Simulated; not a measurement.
# CBr2, PBE: a self-consistent calculation at fixed positions

Program: an electronic-structure code (development build), plane waves with its own PAW datasets. The cell is a known structure type with other elements put in, at an estimated volume. It was generated, and needn't be a real material.

## Input

Lengths are in Å, energies in eV and positions fractional. Keys for the starting density, mixing and convergence are left out.

```yaml
crystal:
  lattice:
    - [3.816162, 0.0, 0.0]
    - [-1.908081, 3.304897, 0.0]
    - [0.0, 0.0, 5.845305]
  atoms:
    - { symbol: C, position: [0.0, 0.0, 0.0] }
    - { symbol: Br, position: [0.33333, 0.66667, 0.265] }
    - { symbol: Br, position: [0.66667, 0.33333, 0.735] }
kpoints:
  mp_grid: { grid: [5, 5, 3], shift: [0.0, 0.0, 0.0] }
magnetization:
  spin_polarized: false
scf:
  occupations: { method: fermi_dirac }
  lower_state_search: "off"
hamiltonian:
  pseudopotentials: { kind: paw }
  xc: pbe
basis:
  ecutwfc: 420
```

## Result

- Free energy: -5812.3703 eV per cell, -1937.4568 eV per atom (its zero depends on the PAW datasets)
- Energy extrapolated to zero smearing: -5812.3701 eV per cell
- Valence electrons: 18
- k-points at the start of the run: 12
- Spin: not polarised

Electrons near each atom are the smooth valence density's integral over a sphere (radii in Å: C 1.06, Br 1.40). The spheres may overlap, only waves up to 11 Å⁻¹ are summed, and the values aren't ionic charges.

| Atom | Electrons |
|---|---|
| C 1 | 2.86 |
| Br 2 | 5.84 |
| Br 3 | 5.84 |

Long-wave Fourier components of the smooth valence density, as its integral over the cell times exp(-iG·r), in electrons:

| h k l | d, Å | Re | Im |
|---|---|---|---|
| 0 0 1 | 5.845 | 2.28 | 0.00 |
| 0 1 0 | 3.305 | -1.00 | 0.00 |
| 1 0 0 | 3.305 | -1.00 | 0.00 |
| 1 -1 0 | 3.305 | -1.00 | 0.00 |
| 0 0 2 | 2.923 | -3.25 | 0.00 |
| 0 1 1 | 2.877 | 6.60 | 0.00 |
| 0 1 -1 | 2.877 | -2.26 | 0.00 |
| 1 0 1 | 2.877 | -2.26 | 0.00 |
| 1 0 -1 | 2.877 | 6.60 | 0.00 |
| 1 -1 1 | 2.877 | 6.60 | 0.00 |
| 1 -1 -1 | 2.877 | -2.26 | 0.00 |
| 0 1 2 | 2.189 | 1.97 | 0.00 |
| 0 1 -2 | 2.189 | 2.73 | 0.00 |
| 1 0 2 | 2.189 | 2.73 | 0.00 |

This state isn't known to be the ground state.
